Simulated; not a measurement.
# Re2Li4O6, PBE: a self-consistent calculation at fixed positions

Program: an electronic-structure code (development build), plane waves with its own PAW datasets. The cell is strained, with displaced atoms. It was generated, and needn't be a real material.

## Input

Lengths are in Å, energies in eV and positions fractional. Keys for the starting density, mixing and convergence are left out.

```yaml
crystal:
  lattice:
    - [4.995998, -0.085931, -0.014579]
    - [-2.572417, 4.376605, 0.016347]
    - [-2.537262, 1.49788, 5.05374]
  atoms:
    - { symbol: Re, position: [0.940998, 0.981032, 0.986302] }
    - { symbol: Re, position: [0.496584, 0.461345, 0.463909] }
    - { symbol: Li, position: [0.298485, 0.685283, 0.935976] }
    - { symbol: Li, position: [0.80981, 0.197009, 0.452081] }
    - { symbol: Li, position: [0.124841, 0.856226, 0.499955] }
    - { symbol: Li, position: [0.689984, 0.357374, 0.995915] }
    - { symbol: O, position: [0.9061, 0.76818, 0.766297] }
    - { symbol: O, position: [0.21423, 0.333843, 0.795957] }
    - { symbol: O, position: [0.620418, 0.139995, 0.751997] }
    - { symbol: O, position: [0.774874, 0.633173, 0.30722] }
    - { symbol: O, position: [0.089706, 0.249429, 0.207941] }
    - { symbol: O, position: [0.427951, 0.924855, 0.251086] }
kpoints:
  mp_grid: { grid: [5, 4, 4], shift: [0.0, 0.0, 0.0] }
magnetization:
  spin_polarized: false
scf:
  occupations: { method: fermi_dirac }
  lower_state_search: "off"
hamiltonian:
  pseudopotentials: { kind: paw }
  xc: pbe
basis:
  ecutwfc: 420
```

## Result

- Free energy: -25959.2362 eV per cell, -2163.2697 eV per atom (its zero depends on the PAW datasets)
- Energy extrapolated to zero smearing: -25959.1667 eV per cell
- Valence electrons: 78
- k-points at the start of the run: 42
- Spin: not polarised

Electrons near each atom are the smooth valence density's integral over a sphere (radii in Å: Re 1.40, Li 1.40, O 0.95). The spheres may overlap, only waves up to 11 Å⁻¹ are summed, and the values aren't ionic charges.

| Atom | Electrons |
|---|---|
| Re 1 | 14.70 |
| Re 2 | 14.80 |
| Li 3 | 3.55 |
| Li 4 | 3.58 |
| Li 5 | 4.16 |
| Li 6 | 3.77 |
| O 7 | 5.76 |
| O 8 | 5.78 |
| O 9 | 5.87 |
| O 10 | 6.08 |
| O 11 | 5.82 |
| O 12 | 5.61 |

Long-wave Fourier components of the smooth valence density, as the integral over the cell of the density times exp(-iG·r), in electrons:

| h k l | d, Å | Re | Im |
|---|---|---|---|
| 0 0 1 | 5.043 | 1.86 | -1.03 |
| 1 -1 -1 | 4.226 | -0.55 | 8.52 |
| 0 1 0 | 4.160 | 2.60 | -3.62 |
| 1 0 0 | 4.101 | 2.30 | 5.39 |
| 1 -1 0 | 3.787 | 17.6 | -1.45 |
| 0 1 1 | 3.766 | 17.5 | 2.76 |
| 1 0 -1 | 3.719 | 17.4 | -3.86 |
| 1 -1 -2 | 2.876 | 7.94 | -6.26 |
| 0 1 -1 | 2.844 | 10.0 | -1.55 |
| 1 0 1 | 2.825 | 12.2 | 2.77 |
| 1 -2 -1 | 2.538 | 8.22 | -3.83 |
| 0 0 2 | 2.522 | -2.73 | 10.2 |
| 2 -1 -1 | 2.497 | 8.47 | 1.09 |
| 0 1 2 | 2.485 | -4.47 | -3.93 |

This state isn't known to be the ground state.
